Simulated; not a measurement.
# Be2Li2Sb2Sn, r2SCAN with spin-orbit coupling: a self-consistent calculation at fixed positions

Program: an electronic-structure code (development build), plane waves with its own PAW datasets. The cell is a crystal's, with a point defect. It was generated, and needn't be a real material.

## Input

Lengths are in Å, energies in eV and positions fractional. Keys for the starting density, mixing and convergence are left out.

```yaml
crystal:
  lattice:
    - [4.466654, -0.023655, -0.062519]
    - [-2.253813, 3.885242, 0.030136]
    - [-0.101424, -0.002105, 7.217588]
  atoms:
    - { symbol: Be, position: [0.339363, 0.675991, 0.994065] }
    - { symbol: Be, position: [0.652793, 0.326695, 0.503029] }
    - { symbol: Li, position: [0.990919, 0.995108, 0.161173] }
    - { symbol: Li, position: [0.999724, 0.99902, 0.664447] }
    - { symbol: Sb, position: [0.32885, 0.671895, 0.392004] }
    - { symbol: Sb, position: [0.659915, 0.344114, 0.886019] }
    - { symbol: Sn, position: [0.876032, 0.477377, 0.223768] }
kpoints:
  mp_grid: { grid: [5, 5, 3], shift: [0.5, 0.0, 0.5] }
magnetization:
  noncollinear: true
  spin_orbit: true
scf:
  occupations: { method: fermi_dirac, width: 0.0641 }
hamiltonian:
  pseudopotentials: { kind: paw_fr }
  xc: r2scan
basis:
  ecutwfc: 500
```

## Result

- Free energy: -19594.1733 eV per cell, -2799.1676 eV per atom (its zero depends on the PAW datasets)
- Energy extrapolated to zero smearing: -19594.1595 eV per cell
- Valence electrons: 54
- k-points at the start of the run: 38
- Spin: spinor wavefunctions, with every site's spin moment under 0.01 μB

Electrons near each atom are the smooth valence density's integral over a sphere (radii in Å: Be 1.31, Li 1.40, Sb 1.40, Sn 1.40). The spheres may overlap, only waves up to 11 Å⁻¹ are summed, and the values aren't ionic charges.

| Atom | Electrons |
|---|---|
| Be 1 | 1.60 |
| Be 2 | 1.86 |
| Li 3 | 3.23 |
| Li 4 | 2.50 |
| Sb 5 | 13.65 |
| Sb 6 | 13.26 |
| Sn 7 | 13.32 |

Long-wave Fourier components of the smooth valence density, as its integral over the cell times exp(-iG·r), in electrons:

| h k l | d, Å | Re | Im |
|---|---|---|---|
| 0 0 1 | 7.215 | 1.74 | -11.9 |
| 1 -1 0 | 3.886 | -14.9 | -6.83 |
| 0 1 0 | 3.873 | -17.4 | -0.79 |
| 1 0 0 | 3.851 | -0.63 | 6.71 |
| 0 0 2 | 3.608 | -5.65 | 13.4 |
| 1 -1 -1 | 3.456 | -5.71 | -20.9 |
| 1 0 -1 | 3.433 | 5.30 | 20.0 |
| 0 1 -1 | 3.414 | -11.5 | -19.9 |
| 0 1 1 | 3.412 | 7.65 | -3.61 |
| 1 -1 1 | 3.388 | 5.79 | -4.77 |
| 1 0 1 | 3.363 | -3.51 | 5.89 |
| 1 -1 -2 | 2.676 | 2.99 | 13.2 |
| 1 0 -2 | 2.666 | -10.2 | 7.23 |
| 0 1 -2 | 2.641 | 4.14 | 10.2 |

This state isn't known to be the ground state.
